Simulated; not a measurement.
# La2Fe2Ge6, PBE: a self-consistent calculation at fixed positions

Program: an electronic-structure code (development build), plane waves with its own PAW datasets. The cell is strained, with displaced atoms. It was generated, and needn't be a real material.

## Input

Lengths are in Å, energies in eV and positions fractional. Keys for the starting density, mixing and convergence are left out.

```yaml
crystal:
  lattice:
    - [-2.193947, 2.194287, 5.015426]
    - [4.360718, 0.00209, -0.012813]
    - [2.198128, 6.584883, -5.01448]
  atoms:
    - { symbol: La, position: [0.995162, 0.994908, 0.997997] }
    - { symbol: La, position: [0.502366, 0.001084, 0.502573] }
    - { symbol: Fe, position: [0.497284, 0.667171, 0.170314] }
    - { symbol: Fe, position: [0.015659, 0.686675, 0.672574] }
    - { symbol: Ge, position: [0.156305, 0.433585, 0.285821] }
    - { symbol: Ge, position: [0.661578, 0.433077, 0.792312] }
    - { symbol: Ge, position: [0.138259, 0.26467, 0.617462] }
    - { symbol: Ge, position: [0.624242, 0.257358, 0.121229] }
    - { symbol: Ge, position: [0.383833, 0.747799, 0.878898] }
    - { symbol: Ge, position: [0.884626, 0.75462, 0.376787] }
kpoints:
  mp_grid: { grid: [4, 5, 3], shift: [0.0, 0.0, 0.5] }
magnetization:
  spin_polarized: false
scf:
  occupations: { method: fermi_dirac }
  lower_state_search: "off"
hamiltonian:
  pseudopotentials: { kind: paw }
  xc: pbe
basis:
  ecutwfc: 420
```

## Result

- Free energy: -47236.3161 eV per cell, -4723.6316 eV per atom (its zero depends on the PAW datasets)
- Energy extrapolated to zero smearing: -47236.2219 eV per cell
- Valence electrons: 138
- k-points at the start of the run: 31
- Spin: not polarised

Electrons near each atom are the smooth valence density's integral over a sphere (radii in Å: La 1.40, Fe 1.40, Ge 1.40). The spheres may overlap, only waves up to 11 Å⁻¹ are summed, and the values aren't ionic charges.

| Atom | Electrons |
|---|---|
| La 1 | 8.29 |
| La 2 | 8.28 |
| Fe 3 | 16.10 |
| Fe 4 | 16.07 |
| Ge 5 | 13.00 |
| Ge 6 | 12.96 |
| Ge 7 | 13.03 |
| Ge 8 | 13.03 |
| Ge 9 | 13.05 |
| Ge 10 | 12.99 |

Long-wave Fourier components of the smooth valence density, as its integral over the cell times exp(-iG·r), in electrons:

| h k l | d, Å | Re | Im |
|---|---|---|---|
| 0 0 1 | 8.040 | 0.62 | -0.11 |
| 1 0 0 | 5.316 | -0.48 | -1.86 |
| 1 0 -1 | 5.009 | -31.0 | -3.84 |
| 1 0 1 | 4.021 | -22.3 | 16.8 |
| 0 0 2 | 4.020 | -19.9 | -11.6 |
| 1 -1 -1 | 4.007 | -22.4 | 13.5 |
| 0 1 0 | 3.990 | -21.5 | 14.8 |
| 1 -1 0 | 3.836 | 0.34 | -0.11 |
| 0 1 1 | 3.831 | -1.93 | 0.95 |
| 1 0 -2 | 3.645 | 1.88 | -0.40 |
| 1 -1 -2 | 3.380 | 0.35 | 0.46 |
| 0 1 -1 | 3.362 | -0.25 | -0.70 |
| 0 1 2 | 3.095 | 11.8 | -3.43 |
| 1 -1 1 | 3.092 | 12.0 | -1.96 |

This state isn't known to be the ground state.
